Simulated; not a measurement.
# Cr2Ce2Se4O2, PBE: a self-consistent calculation at fixed positions

Program: an electronic-structure code (development build), plane waves with its own PAW datasets. The cell is a known structure type with other elements put in, then strained and with its atoms displaced. It was generated, and needn't be a real material.

## Input

Lengths are in Å, energies in eV and positions fractional. Keys for the starting density, mixing and convergence are left out.

```yaml
crystal:
  lattice:
    - [-0.05235, -0.04357, 4.009148]
    - [0.014345, -8.21548, 0.093415]
    - [6.102783, -0.02469, 1.923157]
  atoms:
    - { symbol: Cr, position: [0.509072, 0.51418, 0.988003] }
    - { symbol: Cr, position: [0.003094, 0.00565, 0.990093] }
    - { symbol: Ce, position: [0.289561, 0.797683, 0.474434] }
    - { symbol: Ce, position: [0.712911, 0.212762, 0.513671] }
    - { symbol: Se, position: [0.51727, 0.80831, 0.919433] }
    - { symbol: Se, position: [0.463229, 0.191198, 0.069242] }
    - { symbol: O, position: [0.850217, 0.93946, 0.330878] }
    - { symbol: O, position: [0.170085, 0.053344, 0.667463] }
    - { symbol: Se, position: [0.848825, 0.517618, 0.301818] }
    - { symbol: Se, position: [0.163957, 0.487009, 0.719403] }
kpoints:
  mp_grid: { grid: [5, 3, 3], shift: [0.0, 0.5, 0.5] }
magnetization:
  spin_polarized: false
scf:
  occupations: { method: fermi_dirac }
  lower_state_search: "off"
hamiltonian:
  pseudopotentials: { kind: paw }
  xc: pbe
basis:
  ecutwfc: 420
```

## Result

- Free energy: -42926.7690 eV per cell, -4292.6769 eV per atom (its zero depends on the PAW datasets)
- Energy extrapolated to zero smearing: -42926.3329 eV per cell
- Valence electrons: 128
- k-points at the start of the run: 23
- Spin: not polarised

Electrons near each atom are the smooth valence density's integral over a sphere (radii in Å: Cr 1.40, Ce 1.40, Se 1.40, O 0.95). The spheres may overlap, only waves up to 11 Å⁻¹ are summed, and the values aren't ionic charges.

| Atom | Electrons |
|---|---|
| Cr 1 | 13.10 |
| Cr 2 | 13.31 |
| Ce 3 | 9.23 |
| Ce 4 | 9.22 |
| Se 5 | 15.08 |
| Se 6 | 15.05 |
| O 7 | 5.60 |
| O 8 | 5.62 |
| Se 9 | 15.04 |
| Se 10 | 15.06 |

Long-wave Fourier components of the smooth valence density, as its integral over the cell times exp(-iG·r), in electrons:

| h k l | d, Å | Re | Im |
|---|---|---|---|
| 0 1 0 | 8.214 | -2.90 | 1.23 |
| 0 0 1 | 6.127 | 19.5 | 2.39 |
| 0 1 1 | 4.918 | 2.70 | -0.48 |
| 0 1 -1 | 4.905 | 10.4 | 0.59 |
| 0 2 0 | 4.107 | 24.1 | -2.40 |
| 1 0 0 | 3.839 | -8.44 | -1.96 |
| 1 0 1 | 3.780 | -0.79 | -4.07 |
| 1 1 0 | 3.506 | 5.23 | -2.50 |
| 1 1 1 | 3.462 | 1.56 | 0.67 |
| 1 -1 0 | 3.451 | 1.08 | -0.45 |
| 0 2 1 | 3.416 | -0.85 | -1.24 |
| 0 2 -1 | 3.407 | 9.30 | -4.95 |
| 1 -1 1 | 3.405 | 0.45 | 2.67 |
| 0 0 2 | 3.064 | 17.2 | 6.76 |

This state isn't known to be the ground state.
